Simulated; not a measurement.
# TiSe, PBE +U: a self-consistent calculation at fixed positions

Program: an electronic-structure code (development build), plane waves with its own PAW datasets. The cell is a known structure type with other elements put in, at an estimated volume. It was generated, and needn't be a real material.

## Input

Lengths are in Å, energies in eV and positions fractional. Keys for the starting density, mixing and convergence are left out.

```yaml
crystal:
  lattice:
    - [0.0, 3.00666253, 3.00666253]
    - [3.00666253, 0.0, 3.00666253]
    - [3.00666253, 3.00666253, 0.0]
  atoms:
    - { symbol: Ti, position: [0.0, 0.0, 0.0], spin: 2.0 }
    - { symbol: Se, position: [0.25, 0.25, 0.25] }
kpoints:
  mp_grid: { grid: [5, 5, 5], shift: [0.0, 0.0, 0.0] }
magnetization:
  spin_polarized: true
scf:
  occupations: { method: fermi_dirac, width: 0.0101 }
hamiltonian:
  pseudopotentials: { kind: paw }
  xc: pbe
  hubbard:
    projectors: all-electron-ortho-atomic
    sites: [{ species: Ti, l: d, u_eff: 6.84 }]
basis:
  ecutwfc: 420
```

## Result

- Free energy: -7967.3094 eV per cell, -3983.6547 eV per atom (its zero depends on the PAW datasets)
- Energy extrapolated to zero smearing: -7967.3094 eV per cell
- Valence electrons: 28
- k-points at the start of the run: 10
- Spin: collinear
- Total spin moment of the cell: about 2.0 μB

Electrons near each atom are the smooth valence density's integral over a sphere (radii in Å: Ti 1.40, Se 1.40). The spheres may overlap, only waves up to 11 Å⁻¹ are summed, and the values aren't ionic charges. The spin moments are the program's own, from other spheres that don't overlap.

| Atom | Electrons | Spin moment, μB |
|---|---|---|
| Ti 1 | 10.70 | 1.62 |
| Se 2 | 15.31 | -0.03 |

Eigenvalues of the Hubbard occupation matrices (spin up; spin down):

- Ti 1 3d: 0.08 0.08 0.08 0.99 0.99; 0.02 0.02 0.07 0.07 0.07

Long-wave Fourier components of the smooth valence density, as its integral over the cell times exp(-iG·r), in electrons:

| h k l | d, Å | Re | Im |
|---|---|---|---|
| 0 0 1 | 3.472 | 8.02 | -12.0 |
| 0 1 0 | 3.472 | 8.02 | -12.0 |
| 1 0 0 | 3.472 | 8.02 | -12.0 |
| 1 1 1 | 3.472 | 8.02 | 12.0 |
| 0 1 1 | 3.007 | -3.60 | 0.00 |
| 1 0 1 | 3.007 | -3.60 | 0.00 |
| 1 1 0 | 3.007 | -3.60 | 0.00 |
| 0 1 -1 | 2.126 | 13.5 | 0.00 |
| 1 0 -1 | 2.126 | 13.5 | 0.00 |
| 1 1 2 | 2.126 | 13.5 | 0.00 |
| 1 2 1 | 2.126 | 13.5 | 0.00 |
| 1 -1 0 | 2.126 | 13.5 | 0.00 |
| 2 1 1 | 2.126 | 13.5 | 0.00 |
| 0 1 2 | 1.813 | 4.32 | 6.93 |

This state isn't known to be the ground state.
